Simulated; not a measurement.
# La2S2H2, a composed functional: a self-consistent calculation at fixed positions

Program: an electronic-structure code (development build), plane waves with its own PAW datasets. The cell is a known structure type with other elements put in, at an estimated volume. It was generated, and needn't be a real material.

## Input

Lengths are in Å, energies in eV and positions fractional. Keys for the starting density, mixing and convergence are left out.

```yaml
crystal:
  lattice:
    - [-7.045709, 0.0, 0.0]
    - [0.0, -3.214751, 3.155462]
    - [0.0, 3.214751, 3.155462]
  atoms:
    - { symbol: La, position: [0.5, 0.50166, 0.50166] }
    - { symbol: La, position: [0.0, 0.50166, 0.50166] }
    - { symbol: S, position: [0.25, 0.47534, 0.99876] }
    - { symbol: S, position: [0.75, 0.99876, 0.47534] }
    - { symbol: H, position: [0.75, 0.98349, 0.13309] }
    - { symbol: H, position: [0.25, 0.13309, 0.98349] }
kpoints:
  mp_grid: { grid: [3, 4, 4], shift: [0.0, 0.0, 0.0] }
magnetization:
  spin_polarized: false
scf:
  occupations: { method: fermi_dirac, width: 0.0933 }
  lower_state_search: "off"
hamiltonian:
  pseudopotentials: { kind: paw }
  xc:
    exchange: { pbe: { weight: 1.0, kappa: 0.465, mu: 0.1959 } }
    correlation: { pbe: { weight: 1.0, beta: 0.0844 } }
basis:
  ecutwfc: 420
```

## Result

- Free energy: -14235.2617 eV per cell, -2372.5436 eV per atom (its zero depends on the PAW datasets)
- Energy extrapolated to zero smearing: -14235.1811 eV per cell
- Valence electrons: 36
- k-points at the start of the run: 14
- Spin: not polarised

Electrons near each atom are the smooth valence density's integral over a sphere (radii in Å: La 1.40, S 1.32, H 0.66). The spheres may overlap, only waves up to 11 Å⁻¹ are summed, and the values aren't ionic charges.

| Atom | Electrons |
|---|---|
| La 1 | 8.27 |
| La 2 | 8.27 |
| S 3 | 5.48 |
| S 4 | 5.48 |
| H 5 | 0.59 |
| H 6 | 0.59 |

Long-wave Fourier components of the smooth valence density, as its integral over the cell times exp(-iG·r), in electrons:

| h k l | d, Å | Re | Im |
|---|---|---|---|
| 0 0 1 | 4.504 | -12.0 | -0.95 |
| 0 1 0 | 4.504 | -12.0 | -0.95 |
| 1 1 0 | 3.795 | -1.17 | 7.35 |
| 1 -1 0 | 3.795 | 1.17 | 7.35 |
| 1 0 1 | 3.795 | 1.17 | -7.35 |
| 1 0 -1 | 3.795 | -1.17 | -7.35 |
| 2 0 0 | 3.523 | 1.89 | 0.00 |
| 0 1 -1 | 3.215 | 3.94 | 0.00 |
| 0 1 1 | 3.155 | 4.05 | -1.96 |
| 1 1 -1 | 2.925 | -1.70 | 0.00 |
| 1 -1 1 | 2.925 | 1.70 | 0.00 |
| 2 0 1 | 2.775 | -7.77 | 0.76 |
| 2 0 -1 | 2.775 | -7.77 | -0.76 |
| 2 1 0 | 2.775 | -7.77 | 0.76 |

This state isn't known to be the ground state.
